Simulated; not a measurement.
# Mg6Tb2, PBE +U: a self-consistent calculation at fixed positions

Program: an electronic-structure code (development build), plane waves with its own PAW datasets. The cell matches entry 1532744 of the Crystallography Open Database, at 1.037 times its volume per atom.

## Input

Lengths are in Å, energies in eV and positions fractional. Keys for the starting density, mixing and convergence are left out.

```yaml
crystal:
  lattice:
    - [3.69209382, 7.38418765, 3.69209382]
    - [3.69209382, 0.0, 3.69209382]
    - [-3.69209382, 0.0, 3.69209382]
  atoms:
    - { symbol: Mg, position: [0.0, 0.5, 0.5] }
    - { symbol: Mg, position: [0.5, 0.5, 0.0] }
    - { symbol: Tb, position: [0.0, 0.0, 0.0], spin: 6.0 }
    - { symbol: Tb, position: [0.5, 0.0, 0.5], spin: -6.0 }
    - { symbol: Mg, position: [0.25, 0.25, 0.0] }
    - { symbol: Mg, position: [0.75, 0.25, 0.5] }
    - { symbol: Mg, position: [0.25, 0.75, 0.5] }
    - { symbol: Mg, position: [0.75, 0.75, 0.0] }
kpoints:
  mp_grid: { grid: [3, 4, 4], shift: [0.5, 0.5, 0.5] }
magnetization:
  spin_polarized: true
scf:
  occupations: { method: fermi_dirac }
hamiltonian:
  pseudopotentials: { kind: paw }
  xc: pbe
  hubbard: { projectors: atomic, sites: [{ species: Tb, l: f, u_eff: 6.96 }] }
basis:
  ecutwfc: 420
```

## Result

- Free energy: -31430.2996 eV per cell, -3928.7875 eV per atom (its zero depends on the PAW datasets)
- Energy extrapolated to zero smearing: -31430.2314 eV per cell
- Valence electrons: 98
- k-points at the start of the run: 12
- Spin: collinear
- Total spin moment of the cell: about 0.0 μB

Electrons near each atom are the smooth valence density's integral over a sphere (radii in Å: Mg 1.40, Tb 1.40). The spheres may overlap, only waves up to 11 Å⁻¹ are summed, and the values aren't ionic charges. The spin moments are the program's own, from other spheres that don't overlap.

| Atom | Electrons | Spin moment, μB |
|---|---|---|
| Mg 1 | 8.83 | 0.00 |
| Mg 2 | 8.83 | 0.00 |
| Tb 3 | 16.68 | 6.25 |
| Tb 4 | 16.68 | -6.25 |
| Mg 5 | 8.93 | 0.00 |
| Mg 6 | 8.93 | 0.00 |
| Mg 7 | 8.93 | 0.00 |
| Mg 8 | 8.93 | 0.00 |

Long-wave Fourier components of the smooth valence density, as its integral over the cell times exp(-iG·r), in electrons:

| h k l | d, Å | Re | Im |
|---|---|---|---|
| 0 1 0 | 4.263 | 12.2 | 0.00 |
| 1 0 1 | 4.263 | 12.2 | 0.00 |
| 1 0 -1 | 4.263 | 12.2 | 0.00 |
| 2 1 0 | 4.263 | 12.2 | 0.00 |
| 2 0 0 | 3.692 | 10.8 | 0.00 |
| 1 1 1 | 3.692 | 10.8 | 0.00 |
| 1 1 -1 | 3.692 | 10.8 | 0.00 |
| 1 -1 1 | 2.611 | 60.0 | 0.00 |
| 3 1 1 | 2.611 | 60.0 | 0.00 |
| 1 -1 -1 | 2.611 | 60.0 | 0.00 |
| 3 1 -1 | 2.611 | 60.0 | 0.00 |
| 0 0 2 | 2.611 | 60.0 | 0.00 |
| 2 2 0 | 2.611 | 60.0 | 0.00 |
| 2 -1 0 | 2.226 | 5.19 | 0.00 |

This state isn't known to be the ground state. An open f shell has many self-consistent states, and a run often ends in a higher one.
